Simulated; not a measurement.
# Bi2O4BrEr, r2SCAN +U: a self-consistent calculation at fixed positions

Program: an electronic-structure code (development build), plane waves with its own PAW datasets. The cell is strained, with displaced atoms. It was generated, and needn't be a real material.

## Input

Lengths are in Å, energies in eV and positions fractional. Keys for the starting density, mixing and convergence are left out.

```yaml
crystal:
  lattice:
    - [4.250968, 0.148567, -0.03899]
    - [0.148567, 3.770133, 0.023484]
    - [-0.092348, 0.055621, 9.374754]
  atoms:
    - { symbol: Bi, position: [0.490937, 0.511733, 0.727187] }
    - { symbol: Bi, position: [0.492255, 0.516366, 0.263685] }
    - { symbol: O, position: [0.493583, 0.991923, 0.861603] }
    - { symbol: O, position: [0.981519, 0.508618, 0.847859] }
    - { symbol: O, position: [0.498878, 0.004547, 0.139137] }
    - { symbol: O, position: [0.000575, 0.513043, 0.140022] }
    - { symbol: Br, position: [0.009746, 0.029668, 0.497187] }
    - { symbol: Er, position: [0.00549, 0.014737, 0.00047] }
kpoints:
  mp_grid: { grid: [4, 5, 2], shift: [0.5, 0.5, 0.5] }
magnetization:
  spin_polarized: false
scf:
  occupations: { method: fermi_dirac, width: 0.0349 }
hamiltonian:
  pseudopotentials: { kind: paw }
  xc: r2scan
  hubbard:
    projectors: all-electron-ortho-atomic
    sites: [{ species: Er, l: f, u_eff: 4.64 }]
basis:
  ecutwfc: 500
```

## Result

- Free energy: -41989.1597 eV per cell, -5248.6450 eV per atom (its zero depends on the PAW datasets)
- Energy extrapolated to zero smearing: -41989.1454 eV per cell
- Valence electrons: 83
- k-points at the start of the run: 20
- Spin: not polarised

Electrons near each atom are the smooth valence density's integral over a sphere (radii in Å: Bi 1.40, O 0.95, Br 1.40, Er 1.40). The spheres may overlap, only waves up to 11 Å⁻¹ are summed, and the values aren't ionic charges.

| Atom | Electrons |
|---|---|
| Bi 1 | 12.57 |
| Bi 2 | 12.60 |
| O 3 | 5.65 |
| O 4 | 5.64 |
| O 5 | 5.68 |
| O 6 | 5.66 |
| Br 7 | 6.07 |
| Er 8 | 19.88 |

Eigenvalues of the Hubbard occupation matrices (for one spin):

- Er 8 4f: 0.02 0.62 1.00 1.00 1.00 1.00 1.00

Long-wave Fourier components of the smooth valence density, as its integral over the cell times exp(-iG·r), in electrons:

| h k l | d, Å | Re | Im |
|---|---|---|---|
| 0 0 1 | 9.373 | 25.9 | 0.00 |
| 0 0 2 | 4.686 | -3.17 | -1.34 |
| 1 0 0 | 4.241 | 1.30 | -1.62 |
| 1 0 -1 | 3.893 | 14.7 | -0.19 |
| 1 0 1 | 3.836 | 14.0 | 0.17 |
| 0 1 0 | 3.762 | 1.34 | 0.20 |
| 0 1 1 | 3.508 | 14.7 | -0.79 |
| 0 1 -1 | 3.476 | 14.6 | -0.13 |
| 1 0 -2 | 3.176 | 33.8 | -0.72 |
| 0 0 3 | 3.124 | 0.66 | -0.75 |
| 1 0 2 | 3.114 | 32.3 | 0.69 |
| 0 1 2 | 2.953 | 32.5 | -2.25 |
| 1 1 0 | 2.925 | 14.1 | -3.21 |
| 0 1 -2 | 2.915 | 32.5 | -4.29 |

This state isn't known to be the ground state.
